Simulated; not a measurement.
# O4Cl2Cd2Bi2, r2SCAN: a self-consistent calculation at fixed positions

Program: an electronic-structure code (development build), plane waves with its own PAW datasets. The cell is strained, with displaced atoms. It was generated, and needn't be a real material.

## Input

Lengths are in Å, energies in eV and positions fractional. Keys for the starting density, mixing and convergence are left out.

```yaml
crystal:
  lattice:
    - [7.927415, -0.068907, -0.025787]
    - [-0.037594, 4.148334, -0.12962]
    - [-1.285442, -0.174902, 6.146817]
  atoms:
    - { symbol: O, position: [0.855654, 0.311064, 0.523159] }
    - { symbol: O, position: [0.162503, 0.804368, 0.496246] }
    - { symbol: O, position: [0.403385, 0.246153, 0.563212] }
    - { symbol: O, position: [0.604813, 0.818686, 0.452474] }
    - { symbol: Cl, position: [0.814409, 0.745352, 0.036008] }
    - { symbol: Cl, position: [0.182487, 0.23145, 0.979571] }
    - { symbol: Cd, position: [0.945154, 0.741865, 0.695909] }
    - { symbol: Cd, position: [0.098392, 0.191385, 0.330937] }
    - { symbol: Bi, position: [0.587091, 0.26394, 0.304416] }
    - { symbol: Bi, position: [0.390845, 0.873565, 0.754201] }
kpoints:
  mp_grid: { grid: [3, 4, 3], shift: [0.0, 0.5, 0.5] }
magnetization:
  spin_polarized: false
scf:
  occupations: { method: methfessel_paxton, width: 0.2378 }
  lower_state_search: "off"
hamiltonian:
  pseudopotentials: { kind: paw }
  xc: r2scan
basis:
  ecutwfc: 500
```

## Result

- Free energy: -45800.0834 eV per cell, -4580.0083 eV per atom (its zero depends on the PAW datasets)
- Energy extrapolated to zero smearing: -45800.0834 eV per cell
- Valence electrons: 108
- k-points at the start of the run: 18
- Spin: not polarised

Electrons near each atom are the smooth valence density's integral over a sphere (radii in Å: O 0.95, Cl 1.28, Cd 1.40, Bi 1.40). The spheres may overlap, only waves up to 11 Å⁻¹ are summed, and the values aren't ionic charges.

| Atom | Electrons |
|---|---|
| O 1 | 5.59 |
| O 2 | 5.68 |
| O 3 | 5.66 |
| O 4 | 5.60 |
| Cl 5 | 6.20 |
| Cl 6 | 6.27 |
| Cd 7 | 18.62 |
| Cd 8 | 18.72 |
| Bi 9 | 12.64 |
| Bi 10 | 12.74 |

Long-wave Fourier components of the smooth valence density, as its integral over the cell times exp(-iG·r), in electrons:

| h k l | d, Å | Re | Im |
|---|---|---|---|
| 1 0 0 | 7.752 | 13.4 | -5.88 |
| 0 0 1 | 6.134 | -28.9 | 2.56 |
| 1 0 -1 | 5.389 | -4.74 | -2.41 |
| 1 0 1 | 4.385 | -1.15 | 3.80 |
| 0 1 0 | 4.142 | 13.6 | -2.09 |
| 2 0 0 | 3.876 | 16.6 | -3.63 |
| 1 -1 0 | 3.700 | 7.68 | -15.8 |
| 2 0 -1 | 3.638 | 28.3 | 1.66 |
| 1 1 0 | 3.608 | -12.6 | -4.69 |
| 0 1 -1 | 3.535 | 32.0 | 4.12 |
| 0 1 1 | 3.339 | -37.5 | 5.67 |
| 1 1 -1 | 3.338 | 4.78 | 7.71 |
| 1 -1 -1 | 3.233 | -8.40 | 15.8 |
| 1 -1 1 | 3.107 | 18.1 | -6.91 |

This state isn't known to be the ground state.
